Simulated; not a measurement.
# Ca2Sn2B2O10, PBE: a self-consistent calculation at fixed positions

Program: an electronic-structure code (development build), plane waves with its own PAW datasets. The cell is a known structure type with other elements put in, then strained and with its atoms displaced. It was generated, and needn't be a real material.

## Input

Lengths are in Å, energies in eV and positions fractional. Keys for the starting density, mixing and convergence are left out.

```yaml
crystal:
  lattice:
    - [-6.816723, -0.023907, -0.081875]
    - [-1.240769, -4.309051, 2.96683]
    - [-1.211066, 4.271284, 2.924819]
  atoms:
    - { symbol: Ca, position: [0.75006, 0.837699, 0.167702] }
    - { symbol: Ca, position: [0.251321, 0.166267, 0.843413] }
    - { symbol: Sn, position: [0.503724, 0.497344, 0.497618] }
    - { symbol: Sn, position: [0.997277, 0.49754, 0.501863] }
    - { symbol: B, position: [0.24973, 0.818756, 0.180835] }
    - { symbol: B, position: [0.755021, 0.185262, 0.815978] }
    - { symbol: O, position: [0.251204, 0.412025, 0.585471] }
    - { symbol: O, position: [0.750298, 0.5871, 0.409969] }
    - { symbol: O, position: [0.089323, 0.10829, 0.2435] }
    - { symbol: O, position: [0.40895, 0.757699, 0.895467] }
    - { symbol: O, position: [0.910778, 0.887141, 0.751727] }
    - { symbol: O, position: [0.58553, 0.250975, 0.11307] }
    - { symbol: O, position: [0.627592, 0.175124, 0.602813] }
    - { symbol: O, position: [0.873151, 0.394281, 0.820221] }
    - { symbol: O, position: [0.375158, 0.820078, 0.392461] }
    - { symbol: O, position: [0.130031, 0.606318, 0.179275] }
kpoints:
  mp_grid: { grid: [3, 4, 4], shift: [0.5, 0.0, 0.5] }
magnetization:
  spin_polarized: false
scf:
  occupations: { method: fermi_dirac }
  lower_state_search: "off"
hamiltonian:
  pseudopotentials: { kind: paw }
  xc: pbe
basis:
  ecutwfc: 420
```

## Result

- Free energy: -21673.1040 eV per cell, -1354.5690 eV per atom (its zero depends on the PAW datasets)
- Energy extrapolated to zero smearing: -21672.9092 eV per cell
- Valence electrons: 114
- k-points at the start of the run: 24
- Spin: not polarised

Electrons near each atom are the smooth valence density's integral over a sphere (radii in Å: Ca 1.40, Sn 1.40, B 1.15, O 0.95). The spheres may overlap, only waves up to 11 Å⁻¹ are summed, and the values aren't ionic charges.

| Atom | Electrons |
|---|---|
| Ca 1 | 8.69 |
| Ca 2 | 8.67 |
| Sn 3 | 13.46 |
| Sn 4 | 13.46 |
| B 5 | 4.03 |
| B 6 | 3.86 |
| O 7 | 5.90 |
| O 8 | 5.95 |
| O 9 | 5.75 |
| O 10 | 5.75 |
| O 11 | 5.73 |
| O 12 | 5.74 |
| O 13 | 5.78 |
| O 14 | 5.82 |
| O 15 | 5.77 |
| O 16 | 5.77 |

Long-wave Fourier components of the smooth valence density, as its integral over the cell times exp(-iG·r), in electrons:

| h k l | d, Å | Re | Im |
|---|---|---|---|
| 1 0 0 | 6.325 | -0.17 | 0.30 |
| 0 1 0 | 4.896 | -16.7 | -0.29 |
| 0 0 1 | 4.851 | -16.5 | -0.78 |
| 1 1 0 | 4.628 | -3.67 | -0.25 |
| 1 0 1 | 4.580 | 3.36 | -0.58 |
| 0 1 -1 | 4.290 | 11.0 | 0.17 |
| 1 1 -1 | 3.555 | 1.40 | 0.23 |
| 1 -1 1 | 3.546 | -1.08 | -0.48 |
| 1 -1 0 | 3.395 | -1.11 | -0.41 |
| 1 0 -1 | 3.384 | 1.31 | -1.73 |
| 1 1 1 | 3.174 | -0.07 | -0.72 |
| 2 0 0 | 3.163 | 0.72 | 0.30 |
| 2 1 0 | 3.136 | -28.3 | -0.28 |
| 2 0 1 | 3.118 | -28.9 | 0.43 |

This state isn't known to be the ground state.
